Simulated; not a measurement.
# Mg2Li4O6, r2SCAN: a self-consistent calculation at fixed positions

Program: an electronic-structure code (development build), plane waves with its own PAW datasets. The cell is a known structure type with other elements put in, at an estimated volume. It was generated, and needn't be a real material.

## Input

Lengths are in Å, energies in eV and positions fractional. Keys for the starting density, mixing and convergence are left out.

```yaml
crystal:
  lattice:
    - [4.957365, 0.0, 0.0]
    - [-2.478682, 4.293205, 0.0]
    - [-2.478682, 1.431065, 4.91571]
  atoms:
    - { symbol: Mg, position: [0.0, 0.0, 0.0] }
    - { symbol: Mg, position: [0.5, 0.5, 0.5] }
    - { symbol: Li, position: [0.312, 0.688, 0.936] }
    - { symbol: Li, position: [0.812, 0.188, 0.436] }
    - { symbol: Li, position: [0.169, 0.831, 0.507] }
    - { symbol: Li, position: [0.669, 0.331, 0.007] }
    - { symbol: O, position: [0.8971, 0.7369, 0.7653] }
    - { symbol: O, position: [0.2631, 0.3949, 0.7653] }
    - { symbol: O, position: [0.6051, 0.1029, 0.7653] }
    - { symbol: O, position: [0.7631, 0.6029, 0.2653] }
    - { symbol: O, position: [0.1051, 0.2369, 0.2653] }
    - { symbol: O, position: [0.3971, 0.8949, 0.2653] }
kpoints:
  mp_grid: { grid: [5, 5, 4], shift: [0.0, 0.0, 0.0] }
magnetization:
  spin_polarized: false
scf:
  occupations: { method: gaussian, width: 0.0142 }
  lower_state_search: "off"
hamiltonian:
  pseudopotentials: { kind: paw }
  xc: r2scan
basis:
  ecutwfc: 500
```

## Result

- Free energy: -8087.7602 eV per cell, -673.9800 eV per atom (its zero depends on the PAW datasets)
- Energy extrapolated to zero smearing: -8087.7592 eV per cell
- Valence electrons: 68
- k-points at the start of the run: 33
- Spin: not polarised

Electrons near each atom are the smooth valence density's integral over a sphere (radii in Å: Mg 1.40, Li 1.40, O 0.95). The spheres may overlap, only waves up to 11 Å⁻¹ are summed, and the values aren't ionic charges.

| Atom | Electrons |
|---|---|
| Mg 1 | 10.07 |
| Mg 2 | 10.07 |
| Li 3 | 3.66 |
| Li 4 | 3.66 |
| Li 5 | 3.76 |
| Li 6 | 3.76 |
| O 7 | 5.59 |
| O 8 | 5.59 |
| O 9 | 5.59 |
| O 10 | 5.59 |
| O 11 | 5.59 |
| O 12 | 5.59 |

Long-wave Fourier components of the smooth valence density, as its integral over the cell times exp(-iG·r), in electrons:

| h k l | d, Å | Re | Im |
|---|---|---|---|
| 0 1 1 | 3.710 | 12.4 | -1.59 |
| 1 0 -1 | 3.710 | 12.4 | 1.59 |
| 1 -1 0 | 3.710 | 12.4 | -1.59 |
| 0 1 -1 | 2.797 | 10.4 | 0.85 |
| 1 0 1 | 2.797 | 10.4 | -0.85 |
| 1 -1 -2 | 2.797 | 10.4 | 0.85 |
| 1 1 0 | 2.479 | 8.39 | 0.00 |
| 2 -1 -1 | 2.479 | 8.39 | 0.00 |
| 1 -2 -1 | 2.479 | 8.39 | 0.00 |
| 0 0 2 | 2.458 | -3.74 | 6.57 |
| 1 1 -1 | 2.213 | 17.3 | 1.71 |
| 2 -1 0 | 2.213 | 17.4 | -1.71 |
| 1 1 1 | 2.213 | -17.3 | 1.71 |
| 1 -2 0 | 2.213 | -17.4 | 1.71 |

This state isn't known to be the ground state.
